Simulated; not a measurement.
# Hg4N2Cl2Tl, a composed functional: a self-consistent calculation at fixed positions

Program: an electronic-structure code (development build), plane waves with its own PAW datasets. The cell is a stack of two films. It was generated, and needn't be a real material.

## Input

Lengths are in Å, energies in eV and positions fractional. Keys for the starting density, mixing and convergence are left out.

```yaml
crystal:
  lattice:
    - [4.418902, 0.002613, -0.019897]
    - [0.003119, 5.274027, -0.005781]
    - [-0.051419, -0.012515, 11.410306]
  atoms:
    - { symbol: Hg, position: [0.98331, 0.862668, 0.464288] }
    - { symbol: "N", position: [0.998949, 0.108707, 0.330175] }
    - { symbol: "N", position: [0.987453, 0.59567, 0.06291] }
    - { symbol: Cl, position: [0.483168, 0.10091, 0.056229] }
    - { symbol: Cl, position: [0.478947, 0.61167, 0.329046] }
    - { symbol: Hg, position: [0.394589, 0.367332, 0.85524] }
    - { symbol: Hg, position: [0.889082, 0.359614, 0.657183] }
    - { symbol: Hg, position: [0.395175, 0.84932, 0.652058] }
    - { symbol: Tl, position: [0.901846, 0.872767, 0.845767] }
kpoints:
  mp_grid: { grid: [4, 4, 2], shift: [0.5, 0.0, 0.5] }
magnetization:
  spin_polarized: false
scf:
  occupations: { method: fermi_dirac }
  lower_state_search: "off"
hamiltonian:
  pseudopotentials: { kind: paw }
  xc: { exchange: r2scan, correlation: pbesol }
basis:
  ecutwfc: 500
```

## Result

- Free energy: -69772.5761 eV per cell, -7752.5085 eV per atom (its zero depends on the PAW datasets)
- Energy extrapolated to zero smearing: -69772.3408 eV per cell
- Valence electrons: 117
- k-points at the start of the run: 16
- Spin: not polarised

Electrons near each atom are the smooth valence density's integral over a sphere (radii in Å: Hg 1.40, N 1.02, Cl 1.28, Tl 1.40). The spheres may overlap, only waves up to 11 Å⁻¹ are summed, and the values aren't ionic charges.

| Atom | Electrons |
|---|---|
| Hg 1 | 18.58 |
| N 2 | 4.27 |
| N 3 | 4.05 |
| Cl 4 | 6.05 |
| Cl 5 | 6.02 |
| Hg 6 | 18.46 |
| Hg 7 | 18.49 |
| Hg 8 | 18.54 |
| Tl 9 | 11.15 |

Long-wave Fourier components of the smooth valence density, as its integral over the cell times exp(-iG·r), in electrons:

| h k l | d, Å | Re | Im |
|---|---|---|---|
| 0 0 1 | 11.410 | -16.4 | 38.2 |
| 0 0 2 | 5.705 | -3.26 | 3.46 |
| 0 1 0 | 5.274 | 5.83 | 8.23 |
| 0 1 -1 | 4.791 | -18.4 | -11.7 |
| 0 1 1 | 4.783 | -5.02 | -23.0 |
| 1 0 0 | 4.419 | 8.39 | -3.10 |
| 1 0 -1 | 4.133 | -20.4 | 1.68 |
| 1 0 1 | 4.108 | -15.6 | -10.3 |
| 0 1 -2 | 3.877 | 10.7 | 10.3 |
| 0 1 2 | 3.869 | 11.0 | 10.1 |
| 0 0 3 | 3.803 | 7.46 | -1.71 |
| 1 0 -2 | 3.509 | 8.02 | -0.32 |
| 1 0 2 | 3.478 | 15.9 | 2.78 |
| 1 1 0 | 3.389 | 10.2 | 4.52 |

This state isn't known to be the ground state.
